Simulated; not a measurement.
# Bi2As2O8, a composed functional: a self-consistent calculation at fixed positions

Program: an electronic-structure code (development build), plane waves with its own PAW datasets. The cell is strained, with displaced atoms. It was generated, and needn't be a real material.

## Input

Lengths are in Å, energies in eV and positions fractional. Keys for the starting density, mixing and convergence are left out.

```yaml
crystal:
  lattice:
    - [-0.070981, 5.079448, 0.04437]
    - [4.981641, -0.070981, 0.009513]
    - [2.444374, 2.453137, -5.791887]
  atoms:
    - { symbol: Bi, position: [0.500997, 0.484419, 0.998784] }
    - { symbol: Bi, position: [0.240688, 0.742048, 0.507471] }
    - { symbol: As, position: [0.008429, 0.998081, 0.997312] }
    - { symbol: As, position: [0.716868, 0.269278, 0.510476] }
    - { symbol: O, position: [0.22661, 0.30326, 0.822716] }
    - { symbol: O, position: [0.031426, 0.169206, 0.334784] }
    - { symbol: O, position: [0.953459, 0.875337, 0.820675] }
    - { symbol: O, position: [0.632356, 0.467649, 0.324848] }
    - { symbol: O, position: [0.502105, 0.950774, 0.665673] }
    - { symbol: O, position: [0.720308, 0.073037, 0.153931] }
    - { symbol: O, position: [0.814573, 0.391367, 0.658239] }
    - { symbol: O, position: [0.101545, 0.76971, 0.170936] }
kpoints:
  mp_grid: { grid: [4, 4, 3], shift: [0.0, 0.0, 0.5] }
magnetization:
  spin_polarized: false
scf:
  occupations: { method: fermi_dirac }
  lower_state_search: "off"
hamiltonian:
  pseudopotentials: { kind: paw }
  xc: { exchange: { rpbe: 0.32, pbe: 0.68 }, correlation: lyp }
basis:
  ecutwfc: 420
```

## Result

- Free energy: -39027.3040 eV per cell, -3252.2753 eV per atom (its zero depends on the PAW datasets)
- Energy extrapolated to zero smearing: -39027.3040 eV per cell
- Valence electrons: 108
- k-points at the start of the run: 26
- Spin: not polarised

Electrons near each atom are the smooth valence density's integral over a sphere (radii in Å: Bi 1.40, As 1.40, O 0.95). The spheres may overlap, only waves up to 11 Å⁻¹ are summed, and the values aren't ionic charges.

| Atom | Electrons |
|---|---|
| Bi 1 | 12.43 |
| Bi 2 | 12.47 |
| As 3 | 18.31 |
| As 4 | 18.09 |
| O 5 | 5.91 |
| O 6 | 5.69 |
| O 7 | 5.90 |
| O 8 | 6.07 |
| O 9 | 5.86 |
| O 10 | 5.88 |
| O 11 | 6.01 |
| O 12 | 6.00 |

Long-wave Fourier components of the smooth valence density, as its integral over the cell times exp(-iG·r), in electrons:

| h k l | d, Å | Re | Im |
|---|---|---|---|
| 0 0 1 | 5.818 | -0.51 | 1.90 |
| 1 0 0 | 4.684 | 7.11 | 6.68 |
| 1 0 1 | 4.624 | 10.8 | -7.58 |
| 0 1 0 | 4.585 | 5.23 | -7.93 |
| 0 1 1 | 4.572 | 8.44 | 5.46 |
| 1 -1 0 | 3.607 | 0.53 | -6.79 |
| 1 1 1 | 3.506 | 1.19 | -0.56 |
| 1 0 -1 | 3.109 | 4.84 | -4.20 |
| 1 -1 -1 | 3.079 | 38.1 | 3.41 |
| 0 1 -1 | 3.066 | 6.97 | 4.42 |
| 1 0 2 | 3.056 | 3.58 | 5.53 |
| 0 1 2 | 3.054 | 3.42 | -5.48 |
| 1 -1 1 | 3.053 | 37.4 | 1.43 |
| 1 1 0 | 3.023 | 39.3 | 1.86 |

This state isn't known to be the ground state.
